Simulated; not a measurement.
# Li3PrBi, r2SCAN: a self-consistent calculation at fixed positions

Program: an electronic-structure code (development build), plane waves with its own PAW datasets. The cell is a crystal's, with a point defect. It was generated, and needn't be a real material.

## Input

Lengths are in Å, energies in eV and positions fractional. Keys for the starting density, mixing and convergence are left out.

```yaml
crystal:
  lattice:
    - [2.484042, 4.097092, 0.029628]
    - [-2.349867, 4.019625, -0.014946]
    - [0.071007, 0.013503, 7.700766]
  atoms:
    - { symbol: Li, position: [0.337178, 0.336263, 0.64632] }
    - { symbol: Li, position: [0.673563, 0.65911, 0.357578] }
    - { symbol: Li, position: [0.987257, 0.016289, 0.508419] }
    - { symbol: Pr, position: [0.992566, 0.007621, 0.993314] }
    - { symbol: Bi, position: [0.629865, 0.67229, 0.745354] }
kpoints:
  mp_grid: { grid: [4, 5, 3], shift: [0.5, 0.5, 0.5] }
magnetization:
  spin_polarized: false
scf:
  occupations: { method: fermi_dirac }
  lower_state_search: standard
hamiltonian:
  pseudopotentials: { kind: paw }
  xc: r2scan
basis:
  ecutwfc: 500
```

## Result

- Free energy: -19975.0378 eV per cell, -3995.0076 eV per atom (its zero depends on the PAW datasets)
- Energy extrapolated to zero smearing: -19974.8080 eV per cell
- Valence electrons: 37
- k-points at the start of the run: 30
- Spin: not polarised

Electrons near each atom are the smooth valence density's integral over a sphere (radii in Å: Li 1.40, Pr 1.40, Bi 1.40). The spheres may overlap, only waves up to 11 Å⁻¹ are summed, and the values aren't ionic charges.

| Atom | Electrons |
|---|---|
| Li 1 | 2.64 |
| Li 2 | 2.42 |
| Li 3 | 2.43 |
| Pr 4 | 10.31 |
| Bi 5 | 13.03 |

Long-wave Fourier components of the smooth valence density, as its integral over the cell times exp(-iG·r), in electrons:

| h k l | d, Å | Re | Im |
|---|---|---|---|
| 0 0 1 | 7.700 | 4.70 | 14.1 |
| 1 0 0 | 4.212 | 0.69 | 8.35 |
| 0 1 0 | 4.093 | 2.73 | 8.56 |
| 1 1 0 | 4.057 | 4.47 | -9.80 |
| 0 0 2 | 3.850 | -1.71 | -0.04 |
| 1 0 1 | 3.723 | 2.23 | -6.42 |
| 1 0 -1 | 3.668 | 10.8 | 6.24 |
| 0 1 -1 | 3.635 | 12.2 | 3.70 |
| 1 1 1 | 3.594 | 12.5 | -2.31 |
| 0 1 1 | 3.593 | 0.68 | -4.30 |
| 1 1 -1 | 3.584 | -0.03 | 2.79 |
| 1 0 2 | 2.867 | 9.95 | -4.22 |
| 0 1 -2 | 2.824 | 13.3 | -7.14 |
| 1 0 -2 | 2.817 | 14.9 | -5.44 |

This state isn't known to be the ground state.
